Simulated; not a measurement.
# Y2O2Cl2, PBE: a self-consistent calculation at fixed positions

Program: an electronic-structure code (development build), plane waves with its own PAW datasets. The cell is a slab in vacuum. It was generated, and needn't be a real material.

## Input

Lengths are in Å, energies in eV and positions fractional. Keys for the starting density, mixing and convergence are left out.

```yaml
crystal:
  lattice:
    - [3.952787, 0.0, 0.0]
    - [-0.043387, -3.958348, 0.0]
    - [0.0, 0.0, 23.74054277]
  atoms:
    - { symbol: "Y", position: [0.490515, 0.983469, 0.43495261] }
    - { symbol: "Y", position: [0.979607, 0.508121, 0.61512069] }
    - { symbol: O, position: [0.98591, 0.998946, 0.38487931] }
    - { symbol: O, position: [0.509354, 0.516418, 0.38819054] }
    - { symbol: Cl, position: [0.515165, 0.004468, 0.56503343] }
    - { symbol: Cl, position: [0.002044, 0.488267, 0.4883121] }
kpoints:
  mp_grid: { grid: [5, 5, 1], shift: [0.0, 0.0, 0.0] }
magnetization:
  spin_polarized: false
scf:
  occupations: { method: fermi_dirac }
hamiltonian:
  pseudopotentials: { kind: paw }
  xc: pbe
basis:
  ecutwfc: 420
efield:
  axis: 3
  dipole_correction: true
```

## Result

- Free energy: -10993.6477 eV per cell, -1832.2746 eV per atom (its zero depends on the PAW datasets)
- Energy extrapolated to zero smearing: -10993.5302 eV per cell
- Valence electrons: 48
- k-points at the start of the run: 13
- Spin: not polarised

Electrons near each atom are the smooth valence density's integral over a sphere (radii in Å: Y 1.40, O 0.95, Cl 1.28). The spheres may overlap, only waves up to 11 Å⁻¹ are summed, and the values aren't ionic charges.

| Atom | Electrons |
|---|---|
| Y 1 | 8.93 |
| Y 2 | 8.66 |
| O 3 | 5.36 |
| O 4 | 5.40 |
| Cl 5 | 6.21 |
| Cl 6 | 6.22 |

Long-wave Fourier components of the smooth valence density, as the integral over the cell of the density times exp(-iG·r), in electrons:

| h k l | d, Å | Re | Im |
|---|---|---|---|
| 0 0 1 | 23.741 | -40.3 | -2.82 |
| 0 0 2 | 11.870 | 21.1 | 5.20 |
| 0 0 3 | 7.913 | 0.13 | -6.29 |
| 0 0 4 | 5.935 | -14.3 | 5.44 |
| 0 0 5 | 4.748 | 17.5 | -3.06 |
| 0 1 0 | 3.958 | 0.09 | 1.12 |
| 0 0 6 | 3.957 | -11.4 | 0.49 |
| 1 0 0 | 3.953 | -0.16 | 1.60 |
| 0 1 1 | 3.904 | -0.26 | -5.70 |
| 0 1 -1 | 3.904 | -1.16 | 3.99 |
| 1 0 1 | 3.899 | 0.49 | 3.48 |
| 1 0 -1 | 3.899 | 1.30 | -5.85 |
| 0 1 2 | 3.755 | 1.19 | 7.30 |
| 0 1 -2 | 3.755 | 2.71 | -6.94 |

This state isn't known to be the ground state.
